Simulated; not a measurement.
# V2F4, PBE +U: a self-consistent calculation at fixed positions

Program: an electronic-structure code (development build), plane waves with its own PAW datasets. The cell is a known structure type with other elements put in, at an estimated volume. It was generated, and needn't be a real material.

## Input

Lengths are in Å, energies in eV and positions fractional. Keys for the starting density, mixing and convergence are left out.

```yaml
crystal:
  lattice:
    - [4.885309, 0.0, 0.0]
    - [0.0, 4.885309, 0.0]
    - [0.0, 0.0, 3.308413]
  atoms:
    - { symbol: V, position: [0.0, 0.0, 0.0], spin: 2.0 }
    - { symbol: V, position: [0.5, 0.5, 0.5], spin: 2.0 }
    - { symbol: F, position: [0.306, 0.306, 0.0] }
    - { symbol: F, position: [0.194, 0.806, 0.5] }
    - { symbol: F, position: [0.694, 0.694, 0.0] }
    - { symbol: F, position: [0.806, 0.194, 0.5] }
kpoints:
  mp_grid: { grid: [4, 4, 5], shift: [0.0, 0.0, 0.5] }
magnetization:
  spin_polarized: true
scf:
  occupations: { method: fermi_dirac }
  lower_state_search: full
hamiltonian:
  pseudopotentials: { kind: paw }
  xc: pbe
  hubbard:
    projectors: all-electron-ortho-atomic
    sites: [{ species: V, l: d, u_eff: 2.44 }, { species: F, l: p, u_eff: 0.0 }]
    v: [{ species: [V, F], l: [d, p], v: 1.24, r_cut: 2.537 }]
basis:
  ecutwfc: 420
```

## Result

- Free energy: -9061.5940 eV per cell, -1510.2657 eV per atom (its zero depends on the PAW datasets)
- Energy extrapolated to zero smearing: -9061.5940 eV per cell
- Valence electrons: 54
- k-points at the start of the run: 42 (the crystal's symmetry wasn't imposed)
- Spin: collinear
- Total spin moment of the cell: about 0.0 μB

Electrons near each atom are the smooth valence density's integral over a sphere (radii in Å: V 1.40, F 0.96). The spheres may overlap, only waves up to 11 Å⁻¹ are summed, and the values aren't ionic charges. The spin moments are the program's own, from other spheres that don't overlap.

| Atom | Electrons | Spin moment, μB |
|---|---|---|
| V 1 | 12.08 | -2.27 |
| V 2 | 12.08 | 2.27 |
| F 3 | 6.73 | 0.01 |
| F 4 | 6.73 | -0.01 |
| F 5 | 6.73 | 0.01 |
| F 6 | 6.73 | -0.01 |

Long-wave Fourier components of the smooth valence density, as its integral over the cell times exp(-iG·r), in electrons:

| h k l | d, Å | Re | Im |
|---|---|---|---|
| 1 1 0 | 3.454 | 20.9 | 0.00 |
| 1 -1 0 | 3.454 | 20.9 | 0.00 |
| 0 1 1 | 2.739 | 8.57 | 0.00 |
| 0 1 -1 | 2.739 | 8.57 | 0.00 |
| 1 0 1 | 2.739 | 8.57 | 0.00 |
| 1 0 -1 | 2.739 | 8.57 | 0.00 |
| 0 2 0 | 2.443 | -0.24 | 0.00 |
| 2 0 0 | 2.443 | -0.24 | 0.00 |
| 1 1 1 | 2.389 | -16.6 | 0.00 |
| 1 1 -1 | 2.389 | -16.6 | 0.00 |
| 1 -1 1 | 2.389 | 16.6 | 0.00 |
| 1 -1 -1 | 2.389 | 16.6 | 0.00 |
| 1 2 0 | 2.185 | 10.6 | 0.00 |
| 1 -2 0 | 2.185 | -10.6 | 0.00 |

This state isn't known to be the ground state.
